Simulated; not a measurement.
# Si2Mg4I8, r2SCAN: a self-consistent calculation at fixed positions

Program: an electronic-structure code (development build), plane waves with its own PAW datasets. The cell is a known structure type with other elements put in, then strained and with its atoms displaced. It was generated, and needn't be a real material.

## Input

Lengths are in Å, energies in eV and positions fractional. Keys for the starting density, mixing and convergence are left out.

```yaml
crystal:
  lattice:
    - [-0.022387, 8.159384, 0.071589]
    - [7.13068, -4.099256, -0.095488]
    - [0.057852, -0.060633, -6.94248]
  atoms:
    - { symbol: Si, position: [0.336281, 0.690233, 0.078659] }
    - { symbol: Si, position: [0.652726, 0.304469, 0.863916] }
    - { symbol: Mg, position: [0.021793, 0.014207, 0.027596] }
    - { symbol: Mg, position: [0.552499, 0.03684, 0.540058] }
    - { symbol: Mg, position: [0.524066, 0.503521, 0.449038] }
    - { symbol: Mg, position: [0.00855, 0.513922, 0.48209] }
    - { symbol: I, position: [0.810384, 0.628006, 0.75941] }
    - { symbol: I, position: [0.194868, 0.372592, 0.18868] }
    - { symbol: I, position: [0.332283, 0.635877, 0.752181] }
    - { symbol: I, position: [0.647247, 0.328021, 0.258927] }
    - { symbol: I, position: [0.397193, 0.200074, 0.777933] }
    - { symbol: I, position: [0.170995, 0.84557, 0.229539] }
    - { symbol: I, position: [0.628458, 0.785656, 0.222604] }
    - { symbol: I, position: [0.795699, 0.14811, 0.761737] }
kpoints:
  mp_grid: { grid: [3, 3, 3], shift: [0.5, 0.0, 0.0] }
magnetization:
  spin_polarized: false
scf:
  occupations: { method: cold, width: 0.2695 }
  lower_state_search: "off"
hamiltonian:
  pseudopotentials: { kind: paw }
  xc: r2scan
basis:
  ecutwfc: 500
```

## Result

- Free energy: -69196.8645 eV per cell, -4942.6332 eV per atom (its zero depends on the PAW datasets)
- Energy extrapolated to zero smearing: -69196.8505 eV per cell
- Valence electrons: 184
- k-points at the start of the run: 14
- Spin: not polarised

Electrons near each atom are the smooth valence density's integral over a sphere (radii in Å: Si 1.40, Mg 1.40, I 1.40). The spheres may overlap, only waves up to 11 Å⁻¹ are summed, and the values aren't ionic charges.

| Atom | Electrons |
|---|---|
| Si 1 | 4.00 |
| Si 2 | 4.97 |
| Mg 3 | 8.93 |
| Mg 4 | 9.17 |
| Mg 5 | 9.10 |
| Mg 6 | 8.83 |
| I 7 | 15.22 |
| I 8 | 15.27 |
| I 9 | 15.25 |
| I 10 | 15.24 |
| I 11 | 15.63 |
| I 12 | 15.23 |
| I 13 | 15.33 |
| I 14 | 15.41 |

Long-wave Fourier components of the smooth valence density, as its integral over the cell times exp(-iG·r), in electrons:

| h k l | d, Å | Re | Im |
|---|---|---|---|
| 0 1 0 | 7.119 | -15.0 | -3.15 |
| 1 -1 0 | 7.095 | -4.99 | -3.88 |
| 1 0 0 | 7.062 | -19.9 | 4.28 |
| 0 0 1 | 6.941 | 1.60 | -1.14 |
| 1 -1 -1 | 5.021 | 16.7 | 13.6 |
| 0 1 1 | 5.011 | 24.5 | 1.50 |
| 1 0 -1 | 4.967 | 25.6 | -6.18 |
| 1 0 1 | 4.934 | 1.20 | -14.3 |
| 0 1 -1 | 4.929 | 4.18 | -3.31 |
| 1 -1 1 | 4.904 | 19.2 | -5.13 |
| 1 -2 0 | 4.112 | 3.83 | -8.48 |
| 1 1 0 | 4.093 | 9.95 | 11.1 |
| 2 -1 0 | 4.079 | 6.30 | -2.51 |
| 1 -2 -1 | 3.574 | 19.7 | -0.19 |

This state isn't known to be the ground state.
